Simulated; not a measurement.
# Na2Au2O4, PBE: a self-consistent calculation at fixed positions

Program: an electronic-structure code (development build), plane waves with its own PAW datasets. The cell is strained, with displaced atoms. It was generated, and needn't be a real material.

## Input

Lengths are in Å, energies in eV and positions fractional. Keys for the starting density, mixing and convergence are left out.

```yaml
crystal:
  lattice:
    - [3.941459, -0.003916, -0.001535]
    - [1.976447, -5.804196, 0.033202]
    - [0.00224, 0.03396, -5.770298]
  atoms:
    - { symbol: Na, position: [0.303931, 0.380476, 0.723363] }
    - { symbol: Na, position: [0.678866, 0.616866, 0.244394] }
    - { symbol: Au, position: [0.987302, 0.02847, 0.748527] }
    - { symbol: Au, position: [0.026578, 0.963034, 0.243903] }
    - { symbol: O, position: [0.146093, 0.755015, 0.001735] }
    - { symbol: O, position: [0.899822, 0.219467, 0.507882] }
    - { symbol: O, position: [0.861479, 0.223007, 0.009994] }
    - { symbol: O, position: [0.142359, 0.760017, 0.514761] }
kpoints:
  mp_grid: { grid: [5, 3, 3], shift: [0.5, 0.0, 0.0] }
magnetization:
  spin_polarized: false
scf:
  occupations: { method: fermi_dirac }
  lower_state_search: "off"
hamiltonian:
  pseudopotentials: { kind: paw }
  xc: pbe
basis:
  ecutwfc: 420
```

## Result

- Free energy: -31535.2780 eV per cell, -3941.9097 eV per atom (its zero depends on the PAW datasets)
- Energy extrapolated to zero smearing: -31535.2778 eV per cell
- Valence electrons: 80
- k-points at the start of the run: 23
- Spin: not polarised

Electrons near each atom are the smooth valence density's integral over a sphere (radii in Å: Na 1.40, Au 1.40, O 0.95). The spheres may overlap, only waves up to 11 Å⁻¹ are summed, and the values aren't ionic charges.

| Atom | Electrons |
|---|---|
| Na 1 | 8.27 |
| Na 2 | 8.27 |
| Au 3 | 18.67 |
| Au 4 | 18.47 |
| O 5 | 5.70 |
| O 6 | 5.76 |
| O 7 | 5.69 |
| O 8 | 5.64 |

Long-wave Fourier components of the smooth valence density, as its integral over the cell times exp(-iG·r), in electrons:

| h k l | d, Å | Re | Im |
|---|---|---|---|
| 0 1 0 | 5.802 | 22.7 | 0.96 |
| 0 0 1 | 5.770 | -0.55 | 0.28 |
| 0 1 -1 | 4.115 | -14.4 | 0.84 |
| 0 1 1 | 4.067 | 16.0 | 1.51 |
| 1 1 0 | 3.734 | 38.0 | -0.91 |
| 1 0 0 | 3.730 | 34.6 | -2.58 |
| 1 1 -1 | 3.139 | 12.2 | 0.21 |
| 1 0 1 | 3.139 | 9.61 | 2.96 |
| 1 1 1 | 3.131 | -9.53 | -0.94 |
| 1 0 -1 | 3.126 | -10.0 | 0.82 |
| 0 2 0 | 2.901 | 4.71 | -1.17 |
| 0 0 2 | 2.885 | -17.7 | -5.60 |
| 1 2 0 | 2.763 | 23.5 | 0.58 |
| 1 -1 0 | 2.758 | 20.9 | 0.66 |

This state isn't known to be the ground state.
